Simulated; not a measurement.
# W2Cu2S8, BLYP: a self-consistent calculation at fixed positions

Program: an electronic-structure code (development build), plane waves with its own PAW datasets. The cell is a known structure type with other elements put in, at an estimated volume. It was generated, and needn't be a real material.

## Input

Lengths are in Å, energies in eV and positions fractional. Keys for the starting density, mixing and convergence are left out.

```yaml
crystal:
  lattice:
    - [5.716868, 0.0, 0.0]
    - [0.874041, 7.047345, 0.0]
    - [-0.247597, -0.140517, 5.930431]
  atoms:
    - { symbol: W, position: [0.02109, 0.17346, 0.25401] }
    - { symbol: W, position: [0.97891, 0.82654, 0.74599] }
    - { symbol: Cu, position: [0.4956, 0.6596, 0.2456] }
    - { symbol: Cu, position: [0.5044, 0.3404, 0.7544] }
    - { symbol: S, position: [0.251, 0.3543, 0.426] }
    - { symbol: S, position: [0.749, 0.6457, 0.574] }
    - { symbol: S, position: [0.217, 0.8825, 0.43] }
    - { symbol: S, position: [0.783, 0.1175, 0.57] }
    - { symbol: S, position: [0.734, 0.3803, 0.096] }
    - { symbol: S, position: [0.266, 0.6197, 0.904] }
    - { symbol: S, position: [0.783, 0.9075, 0.053] }
    - { symbol: S, position: [0.217, 0.0925, 0.947] }
kpoints:
  mp_grid: { grid: [3, 3, 3], shift: [0.5, 0.0, 0.0] }
magnetization:
  spin_polarized: false
scf:
  occupations: { method: cold, width: 0.0558 }
  lower_state_search: "off"
hamiltonian:
  pseudopotentials: { kind: paw }
  xc: blyp
basis:
  ecutwfc: 420
```

## Result

- Free energy: -41341.8409 eV per cell, -3445.1534 eV per atom (its zero depends on the PAW datasets)
- Energy extrapolated to zero smearing: -41341.8416 eV per cell
- Valence electrons: 114
- k-points at the start of the run: 14
- Spin: not polarised

Electrons near each atom are the smooth valence density's integral over a sphere (radii in Å: W 1.40, Cu 1.40, S 1.32). The spheres may overlap, only waves up to 11 Å⁻¹ are summed, and the values aren't ionic charges.

| Atom | Electrons |
|---|---|
| W 1 | 12.83 |
| W 2 | 12.83 |
| Cu 3 | 18.43 |
| Cu 4 | 18.43 |
| S 5 | 5.47 |
| S 6 | 5.47 |
| S 7 | 5.42 |
| S 8 | 5.42 |
| S 9 | 5.43 |
| S 10 | 5.43 |
| S 11 | 5.44 |
| S 12 | 5.44 |

Long-wave Fourier components of the smooth valence density, as its integral over the cell times exp(-iG·r), in electrons:

| h k l | d, Å | Re | Im |
|---|---|---|---|
| 0 1 0 | 7.045 | -5.55 | 0.00 |
| 0 0 1 | 5.930 | 0.12 | 0.00 |
| 1 0 0 | 5.669 | -9.33 | 0.00 |
| 1 1 0 | 4.706 | 29.3 | 0.00 |
| 0 1 -1 | 4.591 | -7.84 | 0.00 |
| 0 1 1 | 4.485 | 7.42 | 0.00 |
| 1 0 -1 | 4.179 | 1.49 | 0.00 |
| 1 -1 0 | 4.175 | 30.8 | 0.00 |
| 1 0 1 | 4.021 | -5.18 | 0.00 |
| 1 1 -1 | 3.775 | 45.4 | 0.00 |
| 1 1 1 | 3.604 | -40.2 | 0.00 |
| 0 2 0 | 3.523 | -20.9 | 0.00 |
| 1 -1 -1 | 3.437 | -38.0 | 0.00 |
| 1 -1 1 | 3.391 | 37.2 | 0.00 |

This state isn't known to be the ground state.
